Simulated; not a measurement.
# P10Li4Mn2, a composed functional: a self-consistent calculation at fixed positions

Program: an electronic-structure code (development build), plane waves with its own PAW datasets. The cell is a known structure type with other elements put in, at an estimated volume. It was generated, and needn't be a real material.

## Input

Lengths are in Å, energies in eV and positions fractional. Keys for the starting density, mixing and convergence are left out.

```yaml
crystal:
  lattice:
    - [0.0, 5.592491, 0.0]
    - [5.660306, -2.796246, 0.0]
    - [3.162278, 0.0, -7.752789]
  atoms:
    - { symbol: P, position: [0.2098, 0.0, 0.75] }
    - { symbol: P, position: [0.7902, 0.0, 0.25] }
    - { symbol: P, position: [0.0256, 0.3544, 0.8544] }
    - { symbol: P, position: [0.6712, 0.6456, 0.6456] }
    - { symbol: P, position: [0.9744, 0.6456, 0.1456] }
    - { symbol: P, position: [0.3288, 0.3544, 0.3544] }
    - { symbol: Li, position: [0.6477, 0.277, 0.7507] }
    - { symbol: Li, position: [0.3707, 0.723, 0.7493] }
    - { symbol: Li, position: [0.3523, 0.723, 0.2493] }
    - { symbol: Li, position: [0.6293, 0.277, 0.2507] }
    - { symbol: Mn, position: [0.0, 0.0, 0.0] }
    - { symbol: Mn, position: [0.0, 0.0, 0.5] }
    - { symbol: P, position: [0.3941, 0.1732, 0.0442] }
    - { symbol: P, position: [0.2209, 0.8268, 0.4558] }
    - { symbol: P, position: [0.6059, 0.8268, 0.9558] }
    - { symbol: P, position: [0.7791, 0.1732, 0.5442] }
kpoints:
  mp_grid: { grid: [4, 4, 3], shift: [0.0, 0.5, 0.5] }
magnetization:
  spin_polarized: false
scf:
  occupations: { method: fermi_dirac }
  lower_state_search: "off"
hamiltonian:
  pseudopotentials: { kind: paw }
  xc: { exchange: r2scan, correlation: pbe }
basis:
  ecutwfc: 500
```

## Result

- Free energy: -16209.7241 eV per cell, -1013.1078 eV per atom (its zero depends on the PAW datasets)
- Energy extrapolated to zero smearing: -16209.5591 eV per cell
- Valence electrons: 92
- k-points at the start of the run: 16
- Spin: not polarised

Electrons near each atom are the smooth valence density's integral over a sphere (radii in Å: P 1.39, Li 1.40, Mn 1.40). The spheres may overlap, only waves up to 11 Å⁻¹ are summed, and the values aren't ionic charges.

| Atom | Electrons |
|---|---|
| P 1 | 4.35 |
| P 2 | 4.35 |
| P 3 | 4.51 |
| P 4 | 4.51 |
| P 5 | 4.51 |
| P 6 | 4.51 |
| Li 7 | 3.76 |
| Li 8 | 3.76 |
| Li 9 | 3.76 |
| Li 10 | 3.76 |
| Mn 11 | 15.97 |
| Mn 12 | 15.97 |
| P 13 | 4.48 |
| P 14 | 4.48 |
| P 15 | 4.48 |
| P 16 | 4.48 |

Long-wave Fourier components of the smooth valence density, as its integral over the cell times exp(-iG·r), in electrons:

| h k l | d, Å | Re | Im |
|---|---|---|---|
| 0 1 0 | 5.241 | 29.6 | 0.00 |
| 1 0 0 | 4.934 | 20.7 | 0.00 |
| 1 -1 0 | 4.934 | 20.7 | 0.00 |
| 1 0 1 | 4.545 | -0.82 | 0.00 |
| 1 -1 -1 | 4.545 | 0.82 | 0.00 |
| 0 1 2 | 3.899 | 29.2 | 0.00 |
| 0 0 2 | 3.876 | 16.0 | 0.00 |
| 1 0 -1 | 3.863 | 0.37 | 0.00 |
| 1 -1 1 | 3.863 | -0.37 | 0.00 |
| 1 0 2 | 3.351 | 28.9 | 0.00 |
| 1 -1 -2 | 3.351 | 28.9 | 0.00 |
| 1 1 1 | 3.121 | 1.40 | 0.00 |
| 1 -2 -1 | 3.121 | -1.40 | 0.00 |
| 1 1 0 | 2.963 | 24.5 | 0.00 |

This state isn't known to be the ground state.
